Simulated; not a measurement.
# GeN, a composed functional: a self-consistent calculation at fixed positions

Program: an electronic-structure code (development build), plane waves with its own PAW datasets. The cell is a known structure type with other elements put in, then strained and with its atoms displaced. It was generated, and needn't be a real material.

## Input

Lengths are in Å, energies in eV and positions fractional. Keys for the starting density, mixing and convergence are left out.

```yaml
crystal:
  lattice:
    - [-0.024702, 1.993434, 1.975758]
    - [1.978122, -0.022293, 1.973349]
    - [1.994681, 2.007583, -0.038851]
  atoms:
    - { symbol: Ge, position: [0.53985, 0.397404, 0.609303] }
    - { symbol: "N", position: [0.007857, 0.035956, 0.955673] }
kpoints:
  mp_grid: { grid: [8, 8, 8], shift: [0.5, 0.5, 0.0] }
magnetization:
  spin_polarized: false
scf:
  occupations: { method: cold, width: 0.0527 }
  lower_state_search: "off"
hamiltonian:
  pseudopotentials: { kind: paw }
  xc: { exchange: r2scan, correlation: pbe }
basis:
  ecutwfc: 500
```

## Result

- Free energy: -4683.7161 eV per cell, -2341.8581 eV per atom (its zero depends on the PAW datasets)
- Energy extrapolated to zero smearing: -4683.7162 eV per cell
- Valence electrons: 19
- k-points at the start of the run: 256
- Spin: not polarised

Electrons near each atom are the smooth valence density's integral over a sphere (radii in Å: Ge 1.40, N 1.02). The spheres may overlap, only waves up to 11 Å⁻¹ are summed, and the values aren't ionic charges.

| Atom | Electrons |
|---|---|
| Ge 1 | 14.81 |
| N 2 | 5.53 |

Long-wave Fourier components of the smooth valence density, as its integral over the cell times exp(-iG·r), in electrons:

| h k l | d, Å | Re | Im |
|---|---|---|---|
| 0 0 1 | 2.338 | -3.81 | 5.92 |
| 1 0 0 | 2.316 | -5.26 | 1.89 |
| 0 1 0 | 2.312 | -3.97 | -5.47 |
| 1 1 1 | 2.278 | -5.13 | 2.33 |
| 1 0 1 | 2.011 | 6.59 | -5.34 |
| 0 1 1 | 1.998 | 9.59 | -0.19 |
| 1 1 0 | 1.993 | 8.92 | 2.16 |
| 0 1 -1 | 1.429 | 2.02 | 4.72 |
| 1 0 -1 | 1.426 | 5.70 | 1.96 |
| 1 -1 0 | 1.421 | 4.18 | -3.97 |
| 1 1 2 | 1.415 | 3.76 | -4.13 |
| 2 1 1 | 1.403 | 5.30 | -2.72 |
| 1 2 1 | 1.397 | 5.71 | 1.62 |
| 1 0 2 | 1.218 | 0.64 | 4.63 |

This state isn't known to be the ground state.
